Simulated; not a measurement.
# O6HfNa2H6, PBE: a self-consistent calculation at fixed positions

Program: an electronic-structure code (development build), plane waves with its own PAW datasets. The cell is a slab in vacuum. It was generated, and needn't be a real material.

## Input

Lengths are in Å, energies in eV and positions fractional. Keys for the starting density, mixing and convergence are left out.

```yaml
crystal:
  lattice:
    - [5.691315, 0.0, 0.0]
    - [2.678821, -5.058823, 0.0]
    - [0.0, 0.0, 21.92008517]
  atoms:
    - { symbol: O, position: [0.330003, 0.907798, 0.42075472] }
    - { symbol: O, position: [0.141801, 0.856585, 0.56884958] }
    - { symbol: O, position: [0.711042, 0.426395, 0.47936833] }
    - { symbol: O, position: [0.018242, 0.442457, 0.59872858] }
    - { symbol: O, position: [0.20616, 0.50219, 0.44577085] }
    - { symbol: O, position: [0.642501, 0.915475, 0.53662059] }
    - { symbol: Hf, position: [0.50901, 0.516549, 0.40127142] }
    - { symbol: Na, position: [0.947833, 0.95653, 0.47236131] }
    - { symbol: Na, position: [0.399182, 0.391562, 0.54316509] }
    - { symbol: H, position: [0.433024, 0.993015, 0.43114009] }
    - { symbol: H, position: [0.248249, 0.9239, 0.58735696] }
    - { symbol: H, position: [0.795043, 0.520045, 0.49706193] }
    - { symbol: H, position: [0.927314, 0.341443, 0.58677841] }
    - { symbol: H, position: [0.10995, 0.424739, 0.42788652] }
    - { symbol: H, position: [0.544679, 0.824586, 0.5194237] }
kpoints:
  mp_grid: { grid: [4, 4, 1], shift: [0.0, 0.5, 0.0] }
magnetization:
  spin_polarized: false
scf:
  occupations: { method: fermi_dirac }
hamiltonian:
  pseudopotentials: { kind: paw }
  xc: pbe
basis:
  ecutwfc: 420
```

## Result

- Free energy: -22192.0225 eV per cell, -1479.4682 eV per atom (its zero depends on the PAW datasets)
- Energy extrapolated to zero smearing: -22191.8626 eV per cell
- Valence electrons: 86
- k-points at the start of the run: 8
- Spin: not polarised

Electrons near each atom are the smooth valence density's integral over a sphere (radii in Å: O 0.95, Hf 1.40, Na 1.40, H 0.66). The spheres may overlap, only waves up to 11 Å⁻¹ are summed, and the values aren't ionic charges.

| Atom | Electrons |
|---|---|
| O 1 | 5.86 |
| O 2 | 5.69 |
| O 3 | 5.89 |
| O 4 | 5.59 |
| O 5 | 5.90 |
| O 6 | 5.66 |
| Hf 7 | 24.11 |
| Na 8 | 8.43 |
| Na 9 | 8.36 |
| H 10 | 1.09 |
| H 11 | 1.11 |
| H 12 | 1.07 |
| H 13 | 1.05 |
| H 14 | 1.13 |
| H 15 | 1.01 |

Long-wave Fourier components of the smooth valence density, as its integral over the cell times exp(-iG·r), in electrons:

| h k l | d, Å | Re | Im |
|---|---|---|---|
| 0 0 1 | 21.920 | -76.6 | -11.9 |
| 0 0 2 | 10.960 | 52.0 | 18.8 |
| 0 0 3 | 7.307 | -21.3 | -18.3 |
| 0 0 4 | 5.480 | -5.60 | 11.4 |
| 0 1 0 | 5.059 | -22.8 | 5.55 |
| 1 0 0 | 5.030 | -17.4 | -6.54 |
| 0 1 1 | 4.929 | 20.8 | 4.61 |
| 0 1 -1 | 4.929 | 15.7 | -14.4 |
| 1 0 1 | 4.902 | 14.4 | 20.0 |
| 1 0 -1 | 4.902 | 14.2 | -9.41 |
| 1 1 0 | 4.890 | 25.3 | 2.11 |
| 1 1 1 | 4.773 | -25.5 | -17.7 |
| 1 1 -1 | 4.773 | -18.0 | 11.2 |
| 0 1 2 | 4.593 | -10.9 | -12.2 |

This state isn't known to be the ground state.
